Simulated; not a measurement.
# Ir4Lu4Si4, a composed functional: a self-consistent calculation at fixed positions

Program: an electronic-structure code (development build), plane waves with its own PAW datasets. The cell is disordered. It was generated, and needn't be a real material.

## Input

Lengths are in Å, energies in eV and positions fractional. Keys for the starting density, mixing and convergence are left out.

```yaml
crystal:
  lattice:
    - [6.66357, -1.186305, -1.091633]
    - [0.781188, 5.448669, -0.530391]
    - [0.27153, -0.46658, 6.009423]
  atoms:
    - { symbol: Ir, position: [0.180502, 0.382821, 0.678011] }
    - { symbol: Ir, position: [0.251636, 0.766003, 0.157704] }
    - { symbol: Ir, position: [0.485715, 0.454949, 0.971078] }
    - { symbol: Ir, position: [0.55624, 0.074211, 0.323926] }
    - { symbol: Lu, position: [0.699877, 0.03875, 0.809195] }
    - { symbol: Lu, position: [0.03674, 0.210209, 0.1952] }
    - { symbol: Lu, position: [0.989912, 0.76922, 0.495963] }
    - { symbol: Lu, position: [0.503494, 0.57598, 0.491385] }
    - { symbol: Si, position: [0.338104, 0.004481, 0.594879] }
    - { symbol: Si, position: [0.96314, 0.575884, 0.931571] }
    - { symbol: Si, position: [0.835728, 0.338575, 0.551282] }
    - { symbol: Si, position: [0.73734, 0.758125, 0.129038] }
kpoints:
  mp_grid: { grid: [3, 4, 3], shift: [0.0, 0.5, 0.5] }
magnetization:
  spin_polarized: false
scf:
  occupations: { method: fermi_dirac }
  lower_state_search: "off"
hamiltonian:
  pseudopotentials: { kind: paw }
  xc: { exchange: { pbe: 0.74, rpw86: 0.26 }, correlation: vwn5 }
basis:
  ecutwfc: 420
```

## Result

- Free energy: -110136.1033 eV per cell, -9178.0086 eV per atom (its zero depends on the PAW datasets)
- Energy extrapolated to zero smearing: -110135.9652 eV per cell
- Valence electrons: 184
- k-points at the start of the run: 18
- Spin: not polarised

Electrons near each atom are the smooth valence density's integral over a sphere (radii in Å: Ir 1.40, Lu 1.40, Si 1.40). The spheres may overlap, only waves up to 11 Å⁻¹ are summed, and the values aren't ionic charges.

| Atom | Electrons |
|---|---|
| Ir 1 | 16.29 |
| Ir 2 | 16.11 |
| Ir 3 | 16.06 |
| Ir 4 | 16.14 |
| Lu 5 | 23.18 |
| Lu 6 | 22.98 |
| Lu 7 | 23.19 |
| Lu 8 | 23.12 |
| Si 9 | 3.81 |
| Si 10 | 3.88 |
| Si 11 | 3.90 |
| Si 12 | 3.97 |

Long-wave Fourier components of the smooth valence density, as its integral over the cell times exp(-iG·r), in electrons:

| h k l | d, Å | Re | Im |
|---|---|---|---|
| 1 0 0 | 6.816 | -5.35 | -2.78 |
| 0 0 1 | 5.917 | -20.0 | -9.91 |
| 0 1 0 | 5.450 | -1.42 | 1.15 |
| 1 0 -1 | 4.723 | 13.1 | 10.1 |
| 0 1 -1 | 4.394 | 6.40 | -15.8 |
| 1 -1 0 | 4.332 | 8.36 | 28.3 |
| 1 0 1 | 4.251 | -20.2 | -9.27 |
| 1 1 0 | 4.185 | 17.5 | 24.8 |
| 1 1 -1 | 3.780 | 38.0 | 4.24 |
| 0 1 1 | 3.710 | 12.0 | -30.0 |
| 1 -1 1 | 3.611 | -19.6 | 18.8 |
| 2 0 0 | 3.408 | 37.8 | -28.1 |
| 1 -1 -1 | 3.390 | -0.98 | 11.1 |
| 1 1 1 | 3.142 | -26.7 | -20.0 |

This state isn't known to be the ground state.
